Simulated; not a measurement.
# O6KBiTl4Pb, a composed functional: a self-consistent calculation at fixed positions

Program: an electronic-structure code (development build), plane waves with its own PAW datasets. The cell is a crystal's, with a point defect. It was generated, and needn't be a real material.

## Input

Lengths are in Å, energies in eV and positions fractional. Keys for the starting density, mixing and convergence are left out.

```yaml
crystal:
  lattice:
    - [5.960242, 0.019815, -0.034843]
    - [-2.962961, 5.093583, -0.028769]
    - [-0.058912, -0.090179, 9.838159]
  atoms:
    - { symbol: O, position: [0.501174, 0.008556, 0.305497] }
    - { symbol: O, position: [0.491388, 0.500812, 0.306114] }
    - { symbol: O, position: [0.007255, 0.505126, 0.318811] }
    - { symbol: O, position: [0.031339, 0.501878, 0.687023] }
    - { symbol: O, position: [0.504577, 0.491837, 0.697447] }
    - { symbol: O, position: [0.485678, 0.96425, 0.679293] }
    - { symbol: K, position: [0.961258, 0.993152, 0.499893] }
    - { symbol: Bi, position: [0.014735, 0.017895, 0.006754] }
    - { symbol: Tl, position: [0.330213, 0.664875, 0.211525] }
    - { symbol: Tl, position: [0.665203, 0.348574, 0.194966] }
    - { symbol: Tl, position: [0.322479, 0.687131, 0.798814] }
    - { symbol: Tl, position: [0.639655, 0.310855, 0.800356] }
    - { symbol: Pb, position: [0.190149, 0.572215, 0.536338] }
kpoints:
  mp_grid: { grid: [4, 4, 2], shift: [0.5, 0.5, 0.0] }
magnetization:
  spin_polarized: false
scf:
  occupations: { method: fermi_dirac }
  lower_state_search: "off"
hamiltonian:
  pseudopotentials: { kind: paw }
  xc: { exchange: r2scan, correlation: pbe }
basis:
  ecutwfc: 500
```

## Result

- Free energy: -75091.3178 eV per cell, -5776.2552 eV per atom (its zero depends on the PAW datasets)
- Energy extrapolated to zero smearing: -75091.2402 eV per cell
- Valence electrons: 126
- k-points at the start of the run: 16
- Spin: not polarised

Electrons near each atom are the smooth valence density's integral over a sphere (radii in Å: O 0.95, K 1.40, Bi 1.40, Tl 1.40, Pb 1.40). The spheres may overlap, only waves up to 11 Å⁻¹ are summed, and the values aren't ionic charges.

| Atom | Electrons |
|---|---|
| O 1 | 5.69 |
| O 2 | 5.76 |
| O 3 | 5.72 |
| O 4 | 6.13 |
| O 5 | 5.72 |
| O 6 | 5.79 |
| K 7 | 7.80 |
| Bi 8 | 12.61 |
| Tl 9 | 11.85 |
| Tl 10 | 11.50 |
| Tl 11 | 12.08 |
| Tl 12 | 11.51 |
| Pb 13 | 12.77 |

Long-wave Fourier components of the smooth valence density, as its integral over the cell times exp(-iG·r), in electrons:

| h k l | d, Å | Re | Im |
|---|---|---|---|
| 0 0 1 | 9.836 | -5.84 | 2.05 |
| 1 0 0 | 5.161 | -10.1 | -12.8 |
| 1 -1 0 | 5.132 | -21.1 | 8.61 |
| 0 1 0 | 5.103 | -21.0 | 5.01 |
| 0 0 2 | 4.918 | -28.4 | -4.99 |
| 1 0 -1 | 4.607 | -5.11 | 8.20 |
| 0 1 -1 | 4.564 | 13.1 | -7.18 |
| 1 -1 -1 | 4.552 | 12.4 | -6.11 |
| 1 -1 1 | 4.548 | 9.10 | -13.7 |
| 1 0 1 | 4.534 | 2.25 | 7.57 |
| 0 1 1 | 4.496 | 10.3 | -6.93 |
| 1 0 -2 | 3.595 | 41.8 | -1.81 |
| 0 1 -2 | 3.574 | 26.0 | -1.96 |
| 1 -1 -2 | 3.553 | 25.7 | 4.92 |

This state isn't known to be the ground state.
